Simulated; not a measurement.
# Lu4Se8Ni2, r2SCAN: a self-consistent calculation at fixed positions

Program: an electronic-structure code (development build), plane waves with its own PAW datasets. The cell is a known structure type with other elements put in, then strained and with its atoms displaced. It was generated, and needn't be a real material.

## Input

Lengths are in Å, energies in eV and positions fractional. Keys for the starting density, mixing and convergence are left out.

```yaml
crystal:
  lattice:
    - [0.135863, 5.571385, 5.5533]
    - [5.753437, 0.082001, 5.607162]
    - [5.56147, 5.43328, 0.273968]
  atoms:
    - { symbol: Lu, position: [0.619753, 0.622373, 0.631111] }
    - { symbol: Lu, position: [0.12174, 0.630668, 0.622523] }
    - { symbol: Lu, position: [0.622122, 0.626384, 0.132212] }
    - { symbol: Lu, position: [0.627373, 0.122221, 0.621886] }
    - { symbol: Se, position: [0.374623, 0.376934, 0.37424] }
    - { symbol: Se, position: [0.379309, 0.859952, 0.882644] }
    - { symbol: Se, position: [0.372709, 0.367608, 0.881676] }
    - { symbol: Se, position: [0.866812, 0.365215, 0.881427] }
    - { symbol: Se, position: [0.87643, 0.370605, 0.38482] }
    - { symbol: Se, position: [0.871426, 0.886481, 0.86749] }
    - { symbol: Se, position: [0.376806, 0.882385, 0.374856] }
    - { symbol: Se, position: [0.872803, 0.879188, 0.377857] }
    - { symbol: Ni, position: [0.992578, 0.002354, 0.996944] }
    - { symbol: Ni, position: [0.253306, 0.245168, 0.251895] }
kpoints:
  mp_grid: { grid: [3, 3, 3], shift: [0.5, 0.5, 0.0] }
magnetization:
  spin_polarized: false
scf:
  occupations: { method: fermi_dirac }
  lower_state_search: "off"
hamiltonian:
  pseudopotentials: { kind: paw }
  xc: r2scan
basis:
  ecutwfc: 500
```

## Result

- Free energy: -114509.6197 eV per cell, -8179.2585 eV per atom (its zero depends on the PAW datasets)
- Energy extrapolated to zero smearing: -114509.4025 eV per cell
- Valence electrons: 264
- k-points at the start of the run: 14
- Spin: not polarised

Electrons near each atom are the smooth valence density's integral over a sphere (radii in Å: Lu 1.40, Se 1.40, Ni 1.38). The spheres may overlap, only waves up to 11 Å⁻¹ are summed, and the values aren't ionic charges.

| Atom | Electrons |
|---|---|
| Lu 1 | 22.91 |
| Lu 2 | 22.86 |
| Lu 3 | 22.90 |
| Lu 4 | 22.93 |
| Se 5 | 15.20 |
| Se 6 | 15.22 |
| Se 7 | 15.24 |
| Se 8 | 15.20 |
| Se 9 | 15.21 |
| Se 10 | 15.22 |
| Se 11 | 15.23 |
| Se 12 | 15.25 |
| Ni 13 | 17.52 |
| Ni 14 | 17.58 |

Long-wave Fourier components of the smooth valence density, as its integral over the cell times exp(-iG·r), in electrons:

| h k l | d, Å | Re | Im |
|---|---|---|---|
| 1 1 1 | 6.536 | -14.0 | -12.4 |
| 0 1 0 | 6.402 | -12.1 | 13.7 |
| 1 0 0 | 6.326 | -16.7 | 16.6 |
| 0 0 1 | 6.113 | -15.6 | 14.4 |
| 0 1 1 | 5.582 | -1.17 | -0.22 |
| 1 0 1 | 5.458 | -3.84 | 1.61 |
| 1 1 0 | 5.433 | 3.69 | 0.48 |
| 1 2 1 | 4.015 | 30.2 | 0.22 |
| 2 1 1 | 3.931 | 29.8 | 1.10 |
| 1 -1 0 | 3.926 | 30.0 | 3.72 |
| 1 1 2 | 3.879 | 29.8 | 2.47 |
| 1 0 -1 | 3.782 | 29.6 | -1.70 |
| 0 1 -1 | 3.774 | 29.4 | -0.97 |
| 1 2 2 | 3.409 | 39.7 | -39.2 |

This state isn't known to be the ground state.
